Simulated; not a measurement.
# Zn6Ge3La2, r2SCAN: a self-consistent calculation at fixed positions

Program: an electronic-structure code (development build), plane waves with its own PAW datasets. The cell is a slab in vacuum. It was generated, and needn't be a real material.

## Input

Lengths are in Å, energies in eV and positions fractional. Keys for the starting density, mixing and convergence are left out.

```yaml
crystal:
  lattice:
    - [7.948671, 0.0, 0.0]
    - [-0.038898, -4.299983, 0.0]
    - [0.0, 0.0, 17.608517]
  atoms:
    - { symbol: Zn, position: [0.813076, 0.103684, 0.284989] }
    - { symbol: Zn, position: [0.530079, 0.059477, 0.212456] }
    - { symbol: Zn, position: [0.513687, 0.003408, 0.3805] }
    - { symbol: Ge, position: [0.956255, 0.53305, 0.27478] }
    - { symbol: Ge, position: [0.404734, 0.539582, 0.15161] }
    - { symbol: Ge, position: [0.924932, 0.550946, 0.028345] }
    - { symbol: La, position: [0.128957, 0.953527, 0.146181] }
    - { symbol: La, position: [0.602206, 0.047215, 0.037072] }
    - { symbol: Zn, position: [0.309962, 0.542622, 0.295998] }
    - { symbol: Zn, position: [0.229364, 0.517185, 0.023708] }
    - { symbol: Zn, position: [0.748866, 0.490029, 0.170294] }
kpoints:
  mp_grid: { grid: [3, 4, 1], shift: [0.0, 0.5, 0.0] }
magnetization:
  spin_polarized: false
scf:
  occupations: { method: methfessel_paxton, width: 0.1764 }
  lower_state_search: "off"
hamiltonian:
  pseudopotentials: { kind: paw }
  xc: r2scan
basis:
  ecutwfc: 500
```

## Result

- Free energy: -45389.8931 eV per cell, -4126.3539 eV per atom (its zero depends on the PAW datasets)
- Energy extrapolated to zero smearing: -45389.8911 eV per cell
- Valence electrons: 136
- k-points at the start of the run: 6
- Spin: not polarised

Electrons near each atom are the smooth valence density's integral over a sphere (radii in Å: Zn 1.40, Ge 1.40, La 1.40). The spheres may overlap, only waves up to 11 Å⁻¹ are summed, and the values aren't ionic charges.

| Atom | Electrons |
|---|---|
| Zn 1 | 11.37 |
| Zn 2 | 11.29 |
| Zn 3 | 10.81 |
| Ge 4 | 13.06 |
| Ge 5 | 13.11 |
| Ge 6 | 12.81 |
| La 7 | 8.20 |
| La 8 | 8.10 |
| Zn 9 | 10.96 |
| Zn 10 | 11.20 |
| Zn 11 | 11.23 |

Long-wave Fourier components of the smooth valence density, as its integral over the cell times exp(-iG·r), in electrons:

| h k l | d, Å | Re | Im |
|---|---|---|---|
| 0 0 1 | 17.608 | 41.7 | -92.9 |
| 0 0 2 | 8.804 | -23.0 | -22.3 |
| 1 0 0 | 7.948 | -7.88 | 4.03 |
| 1 0 1 | 7.245 | 13.0 | 6.08 |
| 1 0 -1 | 7.245 | 1.70 | -11.7 |
| 1 0 2 | 5.900 | 2.97 | -7.45 |
| 1 0 -2 | 5.900 | 6.92 | -8.81 |
| 0 0 3 | 5.870 | 16.6 | 4.29 |
| 1 0 3 | 4.722 | 7.64 | 8.65 |
| 1 0 -3 | 4.722 | 24.3 | -10.9 |
| 0 0 4 | 4.402 | 17.7 | -13.1 |
| 0 1 0 | 4.300 | -23.7 | 2.15 |
| 0 1 1 | 4.177 | -25.4 | 16.6 |
| 0 1 -1 | 4.177 | -23.3 | -7.05 |

This state isn't known to be the ground state.
